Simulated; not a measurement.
# Pt2Tl4, PBE: a self-consistent calculation at fixed positions

Program: an electronic-structure code (development build), plane waves with its own PAW datasets. The cell is a known structure type with other elements put in, then strained and with its atoms displaced. It was generated, and needn't be a real material.

## Input

Lengths are in Å, energies in eV and positions fractional. Keys for the starting density, mixing and convergence are left out.

```yaml
crystal:
  lattice:
    - [-0.113234, 0.057017, 5.799575]
    - [3.540252, -3.552201, 2.795013]
    - [3.673888, 3.572602, -2.934385]
  atoms:
    - { symbol: Pt, position: [0.216465, 0.001449, 0.993825] }
    - { symbol: Pt, position: [0.773786, 0.016221, 0.00644] }
    - { symbol: Tl, position: [0.632761, 0.52431, 0.770369] }
    - { symbol: Tl, position: [0.138091, 0.206708, 0.489478] }
    - { symbol: Tl, position: [0.330793, 0.512911, 0.186028] }
    - { symbol: Tl, position: [0.905581, 0.812205, 0.535632] }
kpoints:
  mp_grid: { grid: [4, 4, 4], shift: [0.0, 0.0, 0.0] }
magnetization:
  spin_polarized: false
scf:
  occupations: { method: tetrahedron }
  lower_state_search: "off"
hamiltonian:
  pseudopotentials: { kind: paw }
  xc: pbe
basis:
  ecutwfc: 420
```

## Result

- Free energy: -70822.1317 eV per cell, -11803.6886 eV per atom (its zero depends on the PAW datasets)
- Valence electrons: 88
- k-points at the start of the run: 36
- Spin: not polarised

Electrons near each atom are the smooth valence density's integral over a sphere (radii in Å: Pt 1.40, Tl 1.40). The spheres may overlap, only waves up to 11 Å⁻¹ are summed, and the values aren't ionic charges.

| Atom | Electrons |
|---|---|
| Pt 1 | 16.88 |
| Pt 2 | 16.84 |
| Tl 3 | 11.23 |
| Tl 4 | 11.24 |
| Tl 5 | 11.25 |
| Tl 6 | 11.28 |

Long-wave Fourier components of the smooth valence density, as its integral over the cell times exp(-iG·r), in electrons:

| h k l | d, Å | Re | Im |
|---|---|---|---|
| 0 0 1 | 5.104 | 15.2 | 2.27 |
| 0 1 0 | 5.072 | 16.4 | 0.31 |
| 1 0 -1 | 4.605 | 3.86 | 0.58 |
| 1 0 0 | 4.554 | 8.18 | -3.06 |
| 1 1 -1 | 4.467 | 2.65 | 0.45 |
| 1 1 0 | 4.434 | 9.61 | 1.25 |
| 0 1 1 | 3.605 | 12.9 | -0.46 |
| 0 1 -1 | 3.590 | 18.5 | -0.52 |
| 2 1 -1 | 2.898 | 5.93 | -3.68 |
| 1 -1 -1 | 2.864 | -18.2 | -0.58 |
| 1 0 -2 | 2.853 | 20.7 | -1.70 |
| 1 -1 0 | 2.848 | 21.9 | 1.18 |
| 1 0 1 | 2.816 | -17.6 | -0.57 |
| 1 1 -2 | 2.816 | -16.2 | 3.40 |

This state isn't known to be the ground state.
